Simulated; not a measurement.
# Ba2H4, PBE: a self-consistent calculation at fixed positions

Program: an electronic-structure code (development build), plane waves with its own PAW datasets. The cell is a known structure type with other elements put in, at an estimated volume. It was generated, and needn't be a real material.

## Input

Lengths are in Å, energies in eV and positions fractional. Keys for the starting density, mixing and convergence are left out.

```yaml
crystal:
  lattice:
    - [3.538528, 2.168294, 0.0]
    - [3.538528, -2.168294, 0.0]
    - [1.833287, 0.0, -6.90164]
  atoms:
    - { symbol: Ba, position: [0.2004, 0.7996, 0.75] }
    - { symbol: Ba, position: [0.7996, 0.2004, 0.25] }
    - { symbol: H, position: [0.4433, 0.1507, 0.9546] }
    - { symbol: H, position: [0.8493, 0.5567, 0.5454] }
    - { symbol: H, position: [0.5567, 0.8493, 0.0454] }
    - { symbol: H, position: [0.1507, 0.4433, 0.4546] }
kpoints:
  mp_grid: { grid: [5, 5, 3], shift: [0.0, 0.0, 0.0] }
magnetization:
  spin_polarized: false
scf:
  occupations: { method: fermi_dirac }
  lower_state_search: "off"
hamiltonian:
  pseudopotentials: { kind: paw }
  xc: pbe
basis:
  ecutwfc: 420
```

## Result

- Free energy: -11962.6190 eV per cell, -1993.7698 eV per atom (its zero depends on the PAW datasets)
- Energy extrapolated to zero smearing: -11962.5959 eV per cell
- Valence electrons: 24
- k-points at the start of the run: 24
- Spin: not polarised

Electrons near each atom are the smooth valence density's integral over a sphere (radii in Å: Ba 1.40, H 0.66). The spheres may overlap, only waves up to 11 Å⁻¹ are summed, and the values aren't ionic charges.

| Atom | Electrons |
|---|---|
| Ba 1 | 7.39 |
| Ba 2 | 7.39 |
| H 3 | 0.62 |
| H 4 | 0.62 |
| H 5 | 0.62 |
| H 6 | 0.62 |

Long-wave Fourier components of the smooth valence density, as its integral over the cell times exp(-iG·r), in electrons:

| h k l | d, Å | Re | Im |
|---|---|---|---|
| 0 1 0 | 3.663 | 2.10 | 0.00 |
| 1 0 0 | 3.663 | 2.10 | 0.00 |
| 0 0 2 | 3.451 | -6.00 | 0.00 |
| 0 1 1 | 3.437 | -5.68 | 0.00 |
| 1 0 1 | 3.437 | 5.68 | 0.00 |
| 1 1 0 | 3.420 | 5.87 | 0.00 |
| 0 1 -1 | 3.065 | 8.52 | 0.00 |
| 1 0 -1 | 3.065 | -8.52 | 0.00 |
| 1 1 2 | 2.817 | -8.99 | 0.00 |
| 0 1 2 | 2.704 | -1.26 | 0.00 |
| 1 0 2 | 2.704 | -1.26 | 0.00 |
| 0 1 -2 | 2.355 | -2.46 | 0.00 |
| 1 0 -2 | 2.355 | -2.46 | 0.00 |
| 1 -1 0 | 2.168 | -2.61 | 0.00 |

This state isn't known to be the ground state.
